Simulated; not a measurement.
# GdB2Ru3, PBEsol: a self-consistent calculation at fixed positions

Program: an electronic-structure code (development build), plane waves with its own PAW datasets. The cell is strained, with displaced atoms. It was generated, and needn't be a real material.

## Input

Lengths are in Å, energies in eV and positions fractional. Keys for the starting density, mixing and convergence are left out.

```yaml
crystal:
  lattice:
    - [5.414697, -0.018137, -0.149394]
    - [-2.723056, 4.560952, 0.01293]
    - [-0.082244, -0.039264, 2.981785]
  atoms:
    - { symbol: Gd, position: [0.98279, 0.96073, 0.943131] }
    - { symbol: B, position: [0.287192, 0.61785, 0.971493] }
    - { symbol: B, position: [0.664523, 0.320413, 0.030017] }
    - { symbol: Ru, position: [0.502817, 0.025841, 0.570731] }
    - { symbol: Ru, position: [0.517181, 0.482072, 0.475414] }
    - { symbol: Ru, position: [0.953279, 0.49428, 0.523308] }
kpoints:
  mp_grid: { grid: [4, 4, 6], shift: [0.5, 0.5, 0.5] }
magnetization:
  spin_polarized: false
scf:
  occupations: { method: cold, width: 0.1204 }
  lower_state_search: "off"
hamiltonian:
  pseudopotentials: { kind: paw }
  xc: pbesol
basis:
  ecutwfc: 420
```

## Result

- Free energy: -26975.1984 eV per cell, -4495.8664 eV per atom (its zero depends on the PAW datasets)
- Energy extrapolated to zero smearing: -26975.1826 eV per cell
- Valence electrons: 72
- k-points at the start of the run: 48
- Spin: not polarised

Electrons near each atom are the smooth valence density's integral over a sphere (radii in Å: Gd 1.40, B 1.15, Ru 1.40). The spheres may overlap, only waves up to 11 Å⁻¹ are summed, and the values aren't ionic charges.

| Atom | Electrons |
|---|---|
| Gd 1 | 16.17 |
| B 2 | 3.01 |
| B 3 | 4.07 |
| Ru 4 | 15.89 |
| Ru 5 | 15.92 |
| Ru 6 | 16.16 |

Long-wave Fourier components of the smooth valence density, as its integral over the cell times exp(-iG·r), in electrons:

| h k l | d, Å | Re | Im |
|---|---|---|---|
| 1 -1 0 | 4.666 | -0.96 | -9.84 |
| 1 0 0 | 4.633 | -0.97 | 6.63 |
| 0 1 0 | 4.551 | -1.80 | -1.07 |
| 0 0 1 | 2.978 | -15.1 | 7.76 |
| 2 -1 0 | 2.704 | 4.72 | -0.70 |
| 1 -2 0 | 2.655 | 2.85 | -2.01 |
| 1 1 0 | 2.637 | 2.73 | 2.80 |
| 1 0 -1 | 2.578 | 15.6 | -4.67 |
| 1 -1 -1 | 2.549 | 13.8 | 6.49 |
| 0 1 -1 | 2.523 | 16.2 | -2.34 |
| 1 -1 1 | 2.472 | 14.6 | 0.97 |
| 0 1 1 | 2.461 | 14.6 | 10.3 |
| 1 0 1 | 2.438 | 14.2 | -0.38 |
| 2 -2 0 | 2.333 | 26.8 | 0.44 |

This state isn't known to be the ground state.
